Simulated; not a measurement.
# ReBa, LDA with spin-orbit coupling: a self-consistent calculation at fixed positions

Program: an electronic-structure code (development build), plane waves with its own PAW datasets. The cell is a known structure type with other elements put in, then strained and with its atoms displaced. It was generated, and needn't be a real material.

## Input

Lengths are in Å, energies in eV and positions fractional. Keys for the starting density, mixing and convergence are left out.

```yaml
crystal:
  lattice:
    - [3.7012, -0.099296, 0.051803]
    - [-0.099296, 3.593183, -0.014073]
    - [0.051803, -0.014073, 3.74292]
  atoms:
    - { symbol: Re, position: [0.992696, 0.027634, 0.967291], spin: 2, spin_axis: [0.85091, -0.32823, 0.41015] }
    - { symbol: Ba, position: [0.527047, 0.481945, 0.498204] }
kpoints:
  mp_grid: { grid: [5, 5, 5], shift: [0.5, 0.5, 0.0] }
magnetization:
  noncollinear: true
  spin_orbit: true
scf:
  occupations: { method: gaussian, width: 0.1569 }
hamiltonian:
  pseudopotentials: { kind: paw_fr }
  xc: lda
basis:
  ecutwfc: 420
```

## Result

- Free energy: -16413.7352 eV per cell, -8206.8676 eV per atom (its zero depends on the PAW datasets)
- Energy extrapolated to zero smearing: -16413.7170 eV per cell
- Valence electrons: 25
- k-points at the start of the run: 125
- Spin: spinor wavefunctions
- Total spin moment of the cell: about (0.5, -0.9, -0.7) μB

Electrons near each atom are the smooth valence density's integral over a sphere (radii in Å: Re 1.40, Ba 1.40). The spheres may overlap, only waves up to 11 Å⁻¹ are summed, and the values aren't ionic charges. The spin moments are the program's own, under a smooth weight round each atom that overlaps its neighbours', so an atom can show some of a neighbour's spin and they needn't add up to the total.

| Atom | Electrons | Spin moment (x, y, z), μB |
|---|---|---|
| Re 1 | 13.39 | 0.31, -0.58, -0.45 |
| Ba 2 | 7.60 | 0.02, -0.04, -0.03 |

Long-wave Fourier components of the smooth valence density, as its integral over the cell times exp(-iG·r), in electrons:

| h k l | d, Å | Re | Im |
|---|---|---|---|
| 0 0 1 | 3.742 | 5.00 | 2.00 |
| 1 0 0 | 3.696 | 5.23 | 1.26 |
| 0 1 0 | 3.589 | 5.02 | -2.20 |
| 1 0 1 | 2.666 | 9.52 | 1.38 |
| 1 -1 0 | 2.648 | 9.40 | 0.84 |
| 0 1 -1 | 2.599 | 8.87 | -2.32 |
| 1 0 -1 | 2.594 | 9.22 | -1.54 |
| 0 1 1 | 2.582 | 9.26 | 0.52 |
| 1 1 0 | 2.508 | 8.75 | -0.96 |
| 1 -1 1 | 2.187 | 3.45 | 2.61 |
| 1 -1 -1 | 2.137 | 3.86 | 0.47 |
| 1 1 1 | 2.097 | 3.73 | 0.44 |
| 1 1 -1 | 2.070 | 3.42 | -1.51 |
| 0 0 2 | 1.871 | 4.22 | 1.60 |

This state isn't known to be the ground state.
